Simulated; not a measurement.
# BaAg2S2, r2SCAN: a self-consistent calculation at fixed positions

Program: an electronic-structure code (development build), plane waves with its own PAW datasets. The cell is strained, with displaced atoms. It was generated, and needn't be a real material.

## Input

Lengths are in Å, energies in eV and positions fractional. Keys for the starting density, mixing and convergence are left out.

```yaml
crystal:
  lattice:
    - [4.393782, 0.00228, -0.004903]
    - [-2.194917, 3.84633, 0.048337]
    - [-0.008042, 0.086905, 7.450181]
  atoms:
    - { symbol: Ba, position: [0.012389, 0.018787, 0.003055] }
    - { symbol: Ag, position: [0.300029, 0.648121, 0.624742] }
    - { symbol: Ag, position: [0.615833, 0.332191, 0.354295] }
    - { symbol: S, position: [0.352701, 0.658282, 0.246293] }
    - { symbol: S, position: [0.662478, 0.306732, 0.731084] }
kpoints:
  mp_grid: { grid: [5, 5, 3], shift: [0.5, 0.5, 0.0] }
magnetization:
  spin_polarized: false
scf:
  occupations: { method: fermi_dirac }
  lower_state_search: "off"
hamiltonian:
  pseudopotentials: { kind: paw }
  xc: r2scan
basis:
  ecutwfc: 500
```

## Result

- Free energy: -22989.0129 eV per cell, -4597.8026 eV per atom (its zero depends on the PAW datasets)
- Energy extrapolated to zero smearing: -22989.0129 eV per cell
- Valence electrons: 60
- k-points at the start of the run: 38
- Spin: not polarised

Electrons near each atom are the smooth valence density's integral over a sphere (radii in Å: Ba 1.40, Ag 1.40, S 1.32). The spheres may overlap, only waves up to 11 Å⁻¹ are summed, and the values aren't ionic charges.

| Atom | Electrons |
|---|---|
| Ba 1 | 7.36 |
| Ag 2 | 17.96 |
| Ag 3 | 18.01 |
| S 4 | 5.38 |
| S 5 | 5.31 |

Long-wave Fourier components of the smooth valence density, as the integral over the cell of the density times exp(-iG·r), in electrons:

| h k l | d, Å | Re | Im |
|---|---|---|---|
| 0 0 1 | 7.449 | -15.7 | -1.70 |
| 0 1 0 | 3.847 | -14.4 | -1.93 |
| 1 0 0 | 3.817 | -14.7 | -4.37 |
| 1 -1 0 | 3.814 | -10.1 | -1.58 |
| 0 0 2 | 3.724 | -6.10 | -1.73 |
| 0 1 1 | 3.451 | 2.79 | -0.46 |
| 1 -1 -1 | 3.413 | 24.8 | 5.10 |
| 1 0 1 | 3.411 | 24.7 | 8.31 |
| 0 1 -1 | 3.385 | 25.6 | -0.76 |
| 1 0 -1 | 3.384 | 2.34 | -2.32 |
| 1 -1 1 | 3.376 | -1.33 | -3.47 |
| 0 1 2 | 2.708 | 25.1 | 4.05 |
| 1 -1 -2 | 2.683 | -14.9 | -1.89 |
| 1 0 2 | 2.679 | -10.9 | -6.87 |

This state isn't known to be the ground state.
